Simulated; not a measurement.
# InNY3, PBE: a self-consistent calculation at fixed positions

Program: an electronic-structure code (development build), plane waves with its own PAW datasets. The cell is a known structure type with other elements put in, then strained and with its atoms displaced. It was generated, and needn't be a real material.

## Input

Lengths are in Å, energies in eV and positions fractional. Keys for the starting density, mixing and convergence are left out.

```yaml
crystal:
  lattice:
    - [4.840479, 0.036145, -0.041824]
    - [0.036145, 4.879161, 0.041141]
    - [-0.041824, 0.041141, 4.922207]
  atoms:
    - { symbol: In, position: [0.000708, 0.95929, 0.005355] }
    - { symbol: "N", position: [0.480943, 0.464769, 0.513704] }
    - { symbol: "Y", position: [0.483306, 0.517482, 0.981266] }
    - { symbol: "Y", position: [0.019731, 0.510929, 0.525401] }
    - { symbol: "Y", position: [0.50887, 0.009469, 0.490437] }
kpoints:
  mp_grid: { grid: [4, 4, 4], shift: [0.5, 0.5, 0.5] }
magnetization:
  spin_polarized: false
scf:
  occupations: { method: fermi_dirac, width: 0.0464 }
  lower_state_search: "off"
hamiltonian:
  pseudopotentials: { kind: paw }
  xc: pbe
basis:
  ecutwfc: 420
```

## Result

- Free energy: -17532.4267 eV per cell, -3506.4853 eV per atom (its zero depends on the PAW datasets)
- Energy extrapolated to zero smearing: -17532.4139 eV per cell
- Valence electrons: 51
- k-points at the start of the run: 32
- Spin: not polarised

Electrons near each atom are the smooth valence density's integral over a sphere (radii in Å: In 1.40, N 1.02, Y 1.40). The spheres may overlap, only waves up to 11 Å⁻¹ are summed, and the values aren't ionic charges.

| Atom | Electrons |
|---|---|
| In 1 | 11.53 |
| N 2 | 4.85 |
| Y 3 | 8.95 |
| Y 4 | 8.99 |
| Y 5 | 8.96 |

Long-wave Fourier components of the smooth valence density, as its integral over the cell times exp(-iG·r), in electrons:

| h k l | d, Å | Re | Im |
|---|---|---|---|
| 0 0 1 | 4.921 | -1.87 | 1.78 |
| 0 1 0 | 4.878 | -2.13 | 2.63 |
| 1 0 0 | 4.840 | -1.89 | -1.95 |
| 0 1 1 | 3.494 | 5.93 | 0.99 |
| 1 0 -1 | 3.481 | 6.20 | 0.24 |
| 1 1 0 | 3.462 | 5.97 | 5.28 |
| 0 1 -1 | 3.436 | 5.95 | 6.24 |
| 1 0 1 | 3.421 | 6.65 | 0.19 |
| 1 -1 0 | 3.410 | 5.80 | -0.98 |
| 1 -1 -1 | 2.835 | 18.3 | -0.85 |
| 1 1 -1 | 2.832 | 18.4 | -1.03 |
| 1 1 1 | 2.831 | 18.1 | -0.73 |
| 1 -1 1 | 2.772 | 17.4 | -0.55 |
| 0 0 2 | 2.461 | 20.8 | -0.78 |

This state isn't known to be the ground state.
